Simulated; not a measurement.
# Rb4As2N8Sc2, a composed functional: a self-consistent calculation at fixed positions

Program: an electronic-structure code (development build), plane waves with its own PAW datasets. The cell is a known structure type with other elements put in, at an estimated volume. It was generated, and needn't be a real material.

## Input

Lengths are in Å, energies in eV and positions fractional. Keys for the starting density, mixing and convergence are left out.

```yaml
crystal:
  lattice:
    - [5.886632, 0.0, 0.0]
    - [2.943316, -5.921521, 0.0]
    - [0.0, 0.0, -8.013343]
  atoms:
    - { symbol: Rb, position: [0.3959, 0.2082, 0.0] }
    - { symbol: Rb, position: [0.6041, 0.7918, 0.5] }
    - { symbol: As, position: [0.3104, 0.3792, 0.5551] }
    - { symbol: As, position: [0.6896, 0.6208, 0.0551] }
    - { symbol: "N", position: [0.1679, 0.6642, 0.5228] }
    - { symbol: "N", position: [0.8321, 0.3358, 0.0228] }
    - { symbol: Rb, position: [0.9422, 0.1156, 0.3465] }
    - { symbol: Rb, position: [0.0578, 0.8844, 0.8465] }
    - { symbol: "N", position: [0.3682, 0.2636, 0.3581] }
    - { symbol: "N", position: [0.6318, 0.7364, 0.8581] }
    - { symbol: Sc, position: [0.7935, 0.413, 0.7676] }
    - { symbol: Sc, position: [0.2065, 0.587, 0.2676] }
    - { symbol: "N", position: [0.1182, 0.2922, 0.6604] }
    - { symbol: "N", position: [0.8818, 0.7078, 0.1604] }
    - { symbol: "N", position: [0.5896, 0.2922, 0.6604] }
    - { symbol: "N", position: [0.4104, 0.7078, 0.1604] }
kpoints:
  mp_grid: { grid: [4, 3, 3], shift: [0.5, 0.0, 0.5] }
magnetization:
  spin_polarized: false
scf:
  occupations: { method: fermi_dirac, width: 0.0345 }
  lower_state_search: "off"
hamiltonian:
  pseudopotentials: { kind: paw }
  xc: { exchange: { rpbe: 0.15, b88: 0.85 }, correlation: pbe }
basis:
  ecutwfc: 420
```

## Result

- Free energy: -30207.8634 eV per cell, -1887.9915 eV per atom (its zero depends on the PAW datasets)
- Energy extrapolated to zero smearing: -30207.8372 eV per cell
- Valence electrons: 128
- k-points at the start of the run: 12
- Spin: not polarised

Electrons near each atom are the smooth valence density's integral over a sphere (radii in Å: Rb 1.40, As 1.40, N 1.02, Sc 1.40). The spheres may overlap, only waves up to 11 Å⁻¹ are summed, and the values aren't ionic charges.

| Atom | Electrons |
|---|---|
| Rb 1 | 7.50 |
| Rb 2 | 7.50 |
| As 3 | 16.73 |
| As 4 | 16.73 |
| N 5 | 4.97 |
| N 6 | 4.97 |
| Rb 7 | 7.50 |
| Rb 8 | 7.50 |
| N 9 | 4.97 |
| N 10 | 4.97 |
| Sc 11 | 10.66 |
| Sc 12 | 10.66 |
| N 13 | 5.03 |
| N 14 | 5.03 |
| N 15 | 5.03 |
| N 16 | 5.03 |

Long-wave Fourier components of the smooth valence density, as its integral over the cell times exp(-iG·r), in electrons:

| h k l | d, Å | Re | Im |
|---|---|---|---|
| 0 1 0 | 5.921 | -30.8 | 0.00 |
| 1 0 0 | 5.271 | -5.40 | 0.00 |
| 1 1 0 | 5.271 | -5.40 | 0.00 |
| 0 1 1 | 4.762 | 14.1 | 14.7 |
| 0 1 -1 | 4.762 | -14.1 | 14.7 |
| 1 0 1 | 4.404 | -7.54 | 25.1 |
| 1 0 -1 | 4.404 | 7.54 | 25.1 |
| 1 1 1 | 4.404 | 7.54 | -25.1 |
| 1 1 -1 | 4.404 | -7.54 | -25.1 |
| 0 0 2 | 4.007 | 8.70 | -9.98 |
| 0 1 2 | 3.318 | -2.10 | 17.8 |
| 0 1 -2 | 3.318 | -2.10 | -17.8 |
| 1 2 0 | 3.279 | 16.2 | 0.00 |
| 1 -1 0 | 3.279 | 16.2 | 0.00 |

This state isn't known to be the ground state.
